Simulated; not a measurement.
# SeSr, HSE06: a self-consistent calculation at fixed positions

Program: an electronic-structure code (development build), plane waves with its own PAW datasets. The cell is a known structure type with other elements put in, at an estimated volume. It was generated, and needn't be a real material.

## Input

Lengths are in Å, energies in eV and positions fractional. Keys for the starting density, mixing and convergence are left out.

```yaml
crystal:
  lattice:
    - [0.0, 2.995989, 2.995989]
    - [2.995989, 0.0, 2.995989]
    - [2.995989, 2.995989, 0.0]
  atoms:
    - { symbol: Se, position: [0.5, 0.5, 0.5] }
    - { symbol: Sr, position: [0.0, 0.0, 0.0] }
kpoints:
  mp_grid: { grid: [3, 3, 3], shift: [0, 0, 0] }
magnetization:
  spin_polarized: false
scf:
  occupations: { method: methfessel_paxton, width: 0.0342 }
hamiltonian:
  pseudopotentials: { kind: paw }
  xc: hse06
basis:
  ecutwfc: 420
```

## Result

The hybrid ran on the mesh above. Its free energy and density were then corrected to a 5×5×5 mesh, by adding the change that a PBE run showed between the two meshes.

- Free energy: -9021.6252 eV per cell, -4510.8126 eV per atom (its zero depends on the PAW datasets)
- Valence electrons: 26
- k-points at the start of the run: 4
- Spin: not polarised

Electrons near each atom are the smooth valence density's integral over a sphere (radii in Å: Se 1.40, Sr 1.40). The spheres may overlap, only waves up to 11 Å⁻¹ are summed, and the values aren't ionic charges.

| Atom | Electrons |
|---|---|
| Se 1 | 15.26 |
| Sr 2 | 8.09 |

Long-wave Fourier components of the smooth valence density, as its integral over the cell times exp(-iG·r), in electrons:

| h k l | d, Å | Re | Im |
|---|---|---|---|
| 0 0 1 | 3.459 | -6.57 | 0.00 |
| 0 1 0 | 3.459 | -6.57 | 0.00 |
| 1 0 0 | 3.459 | -6.57 | 0.00 |
| 1 1 1 | 3.459 | -6.57 | 0.00 |
| 0 1 1 | 2.996 | 15.6 | 0.00 |
| 1 0 1 | 2.996 | 15.6 | 0.00 |
| 1 1 0 | 2.996 | 15.6 | 0.00 |
| 1 2 1 | 2.119 | 10.8 | 0.00 |
| 2 1 1 | 2.119 | 10.8 | 0.00 |
| 0 1 -1 | 2.119 | 10.8 | 0.00 |
| 1 0 -1 | 2.119 | 10.8 | 0.00 |
| 1 1 2 | 2.119 | 10.8 | 0.00 |
| 1 -1 0 | 2.119 | 10.8 | 0.00 |
| 1 1 -1 | 1.807 | -5.16 | 0.00 |

This state isn't known to be the ground state.
